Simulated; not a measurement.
# NiLa2In8Ga, PBE: a self-consistent calculation at fixed positions

Program: an electronic-structure code (development build), plane waves with its own PAW datasets. The cell is a crystal's, with a point defect. It was generated, and needn't be a real material.

## Input

Lengths are in Å, energies in eV and positions fractional. Keys for the starting density, mixing and convergence are left out.

```yaml
crystal:
  lattice:
    - [4.875698, -0.0183, -0.013573]
    - [-0.0183, 4.93234, -0.019184]
    - [-0.035663, -0.050405, 13.090924]
  atoms:
    - { symbol: Ni, position: [0.97264, 0.983333, 0.99739] }
    - { symbol: La, position: [0.987363, 0.974932, 0.309014] }
    - { symbol: La, position: [0.997443, 0.980489, 0.694836] }
    - { symbol: In, position: [0.466266, 0.013887, 0.497232] }
    - { symbol: In, position: [0.010143, 0.506342, 0.49905] }
    - { symbol: In, position: [0.490258, 0.988856, 0.128564] }
    - { symbol: In, position: [0.985111, 0.519341, 0.119102] }
    - { symbol: In, position: [0.49122, 0.027022, 0.883306] }
    - { symbol: In, position: [0.973551, 0.477784, 0.885776] }
    - { symbol: In, position: [0.525582, 0.517348, 0.308937] }
    - { symbol: In, position: [0.513325, 0.479631, 0.70259] }
    - { symbol: Ga, position: [0.402167, 0.635365, 0.001976] }
kpoints:
  mp_grid: { grid: [4, 4, 2], shift: [0.0, 0.5, 0.5] }
magnetization:
  spin_polarized: false
scf:
  occupations: { method: fermi_dirac }
  lower_state_search: "off"
hamiltonian:
  pseudopotentials: { kind: paw }
  xc: pbe
basis:
  ecutwfc: 420
```

## Result

- Free energy: -66908.1348 eV per cell, -5575.6779 eV per atom (its zero depends on the PAW datasets)
- Energy extrapolated to zero smearing: -66908.0392 eV per cell
- Valence electrons: 157
- k-points at the start of the run: 16
- Spin: not polarised

Electrons near each atom are the smooth valence density's integral over a sphere (radii in Å: Ni 1.38, La 1.40, In 1.40, Ga 1.40). The spheres may overlap, only waves up to 11 Å⁻¹ are summed, and the values aren't ionic charges.

| Atom | Electrons |
|---|---|
| Ni 1 | 17.37 |
| La 2 | 8.21 |
| La 3 | 8.17 |
| In 4 | 11.37 |
| In 5 | 11.37 |
| In 6 | 11.51 |
| In 7 | 11.48 |
| In 8 | 11.50 |
| In 9 | 11.46 |
| In 10 | 11.40 |
| In 11 | 11.38 |
| Ga 12 | 12.25 |

Long-wave Fourier components of the smooth valence density, as its integral over the cell times exp(-iG·r), in electrons:

| h k l | d, Å | Re | Im |
|---|---|---|---|
| 0 0 1 | 13.091 | 26.5 | -0.73 |
| 0 0 2 | 6.545 | 23.7 | 2.27 |
| 0 1 0 | 4.932 | 2.36 | 10.2 |
| 1 0 0 | 4.875 | 0.65 | -1.80 |
| 0 1 -1 | 4.627 | 3.96 | 8.97 |
| 0 1 1 | 4.604 | 15.8 | 8.40 |
| 1 0 -1 | 4.577 | 8.25 | -1.24 |
| 1 0 1 | 4.561 | 9.08 | -0.33 |
| 0 0 3 | 4.364 | 10.0 | -0.50 |
| 0 1 -2 | 3.954 | 9.39 | 7.68 |
| 0 1 2 | 3.924 | 15.8 | 7.59 |
| 1 0 -2 | 3.920 | 15.4 | -7.40 |
| 1 0 2 | 3.900 | 12.1 | -8.12 |
| 1 -1 0 | 3.480 | -8.10 | 1.43 |

This state isn't known to be the ground state.
